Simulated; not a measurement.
# Ca2Ir4, PBE: a self-consistent calculation at fixed positions

Program: an electronic-structure code (development build), plane waves with its own PAW datasets. The cell is a known structure type with other elements put in, at an estimated volume. It was generated, and needn't be a real material.

## Input

Lengths are in Å, energies in eV and positions fractional. Keys for the starting density, mixing and convergence are left out.

```yaml
crystal:
  lattice:
    - [0.0, 3.783387, 3.783387]
    - [3.783387, 0.0, 3.783387]
    - [3.783387, 3.783387, 0.0]
  atoms:
    - { symbol: Ca, position: [0.0, 0.0, 0.0] }
    - { symbol: Ca, position: [0.25, 0.25, 0.25] }
    - { symbol: Ir, position: [0.625, 0.625, 0.625] }
    - { symbol: Ir, position: [0.125, 0.625, 0.625] }
    - { symbol: Ir, position: [0.625, 0.625, 0.125] }
    - { symbol: Ir, position: [0.625, 0.125, 0.625] }
kpoints:
  mp_grid: { grid: [4, 4, 4], shift: [0.0, 0.0, 0.0] }
magnetization:
  spin_polarized: false
scf:
  occupations: { method: fermi_dirac }
  lower_state_search: "off"
hamiltonian:
  pseudopotentials: { kind: paw }
  xc: pbe
basis:
  ecutwfc: 420
```

## Result

- Free energy: -51377.6784 eV per cell, -8562.9464 eV per atom (its zero depends on the PAW datasets)
- Energy extrapolated to zero smearing: -51377.5905 eV per cell
- Valence electrons: 88
- k-points at the start of the run: 8
- Spin: not polarised

Electrons near each atom are the smooth valence density's integral over a sphere (radii in Å: Ca 1.40, Ir 1.40). The spheres may overlap, only waves up to 11 Å⁻¹ are summed, and the values aren't ionic charges.

| Atom | Electrons |
|---|---|
| Ca 1 | 8.61 |
| Ca 2 | 8.61 |
| Ir 3 | 16.05 |
| Ir 4 | 16.05 |
| Ir 5 | 16.05 |
| Ir 6 | 16.05 |

Long-wave Fourier components of the smooth valence density, as its integral over the cell times exp(-iG·r), in electrons:

| h k l | d, Å | Re | Im |
|---|---|---|---|
| 0 0 1 | 4.369 | -11.1 | 11.1 |
| 0 1 0 | 4.369 | -11.1 | 11.1 |
| 1 0 0 | 4.369 | -11.1 | 11.1 |
| 1 1 1 | 4.369 | -11.1 | -11.1 |
| 0 1 -1 | 2.675 | 9.95 | 0.00 |
| 1 0 -1 | 2.675 | 9.95 | 0.00 |
| 1 1 2 | 2.675 | 9.95 | 0.00 |
| 1 2 1 | 2.675 | 9.95 | 0.00 |
| 1 -1 0 | 2.675 | 9.95 | 0.00 |
| 2 1 1 | 2.675 | 9.95 | 0.00 |
| 0 1 2 | 2.281 | 14.3 | 14.3 |
| 0 2 1 | 2.281 | 14.3 | 14.3 |
| 1 0 2 | 2.281 | 14.3 | 14.3 |
| 1 2 2 | 2.281 | 14.3 | -14.3 |

This state isn't known to be the ground state.
